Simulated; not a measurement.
# V4Ru4, a composed functional: a self-consistent calculation at fixed positions

Program: an electronic-structure code (development build), plane waves with its own PAW datasets. The cell is strained, with displaced atoms. It was generated, and needn't be a real material.

## Input

Lengths are in Å, energies in eV and positions fractional. Keys for the starting density, mixing and convergence are left out.

```yaml
crystal:
  lattice:
    - [3.028402, 0.005223, -3.024491]
    - [-0.00716, 6.128749, -0.017607]
    - [3.016914, -0.012384, 3.013003]
  atoms:
    - { symbol: V, position: [0.004254, 0.251998, 0.488985] }
    - { symbol: V, position: [0.992162, 0.750409, 0.507942] }
    - { symbol: V, position: [0.487448, 0.248293, 0.992057] }
    - { symbol: V, position: [0.503047, 0.741805, 0.997103] }
    - { symbol: Ru, position: [0.991869, 0.002024, 0.025912] }
    - { symbol: Ru, position: [0.983555, 0.499028, 0.003008] }
    - { symbol: Ru, position: [0.496004, 0.998066, 0.489359] }
    - { symbol: Ru, position: [0.500817, 0.499263, 0.487045] }
kpoints:
  mp_grid: { grid: [4, 3, 4], shift: [0.0, 0.5, 0.5] }
magnetization:
  spin_polarized: false
scf:
  occupations: { method: fermi_dirac }
  lower_state_search: "off"
hamiltonian:
  pseudopotentials: { kind: paw }
  xc: { exchange: { rpbe: 0.64, rpw86: 0.36 }, correlation: vwn5 }
basis:
  ecutwfc: 420
```

## Result

- Free energy: -35584.1170 eV per cell, -4448.0146 eV per atom (its zero depends on the PAW datasets)
- Energy extrapolated to zero smearing: -35583.8947 eV per cell
- Valence electrons: 116
- k-points at the start of the run: 24
- Spin: not polarised

Electrons near each atom are the smooth valence density's integral over a sphere (radii in Å: V 1.40, Ru 1.40). The spheres may overlap, only waves up to 11 Å⁻¹ are summed, and the values aren't ionic charges.

| Atom | Electrons |
|---|---|
| V 1 | 12.48 |
| V 2 | 12.45 |
| V 3 | 12.45 |
| V 4 | 12.46 |
| Ru 5 | 15.35 |
| Ru 6 | 15.36 |
| Ru 7 | 15.33 |
| Ru 8 | 15.36 |

Long-wave Fourier components of the smooth valence density, as its integral over the cell times exp(-iG·r), in electrons:

| h k l | d, Å | Re | Im |
|---|---|---|---|
| 0 1 0 | 6.129 | -0.58 | -0.17 |
| 1 0 0 | 4.280 | -0.06 | 1.28 |
| 0 0 1 | 4.264 | -0.07 | -3.57 |
| 1 1 0 | 3.513 | -1.27 | -1.24 |
| 0 1 -1 | 3.510 | 0.39 | 1.12 |
| 1 -1 0 | 3.505 | 1.94 | -0.61 |
| 0 1 1 | 3.491 | -1.27 | -1.71 |
| 0 2 0 | 3.064 | 5.60 | -0.61 |
| 1 0 1 | 3.023 | 5.31 | -0.05 |
| 1 0 -1 | 3.019 | 5.12 | 2.09 |
| 1 1 -1 | 2.714 | 1.31 | 1.09 |
| 1 -1 1 | 2.713 | 1.71 | -1.44 |
| 1 1 1 | 2.708 | -0.99 | -1.76 |
| 1 -1 -1 | 2.702 | -0.74 | 1.24 |

This state isn't known to be the ground state.
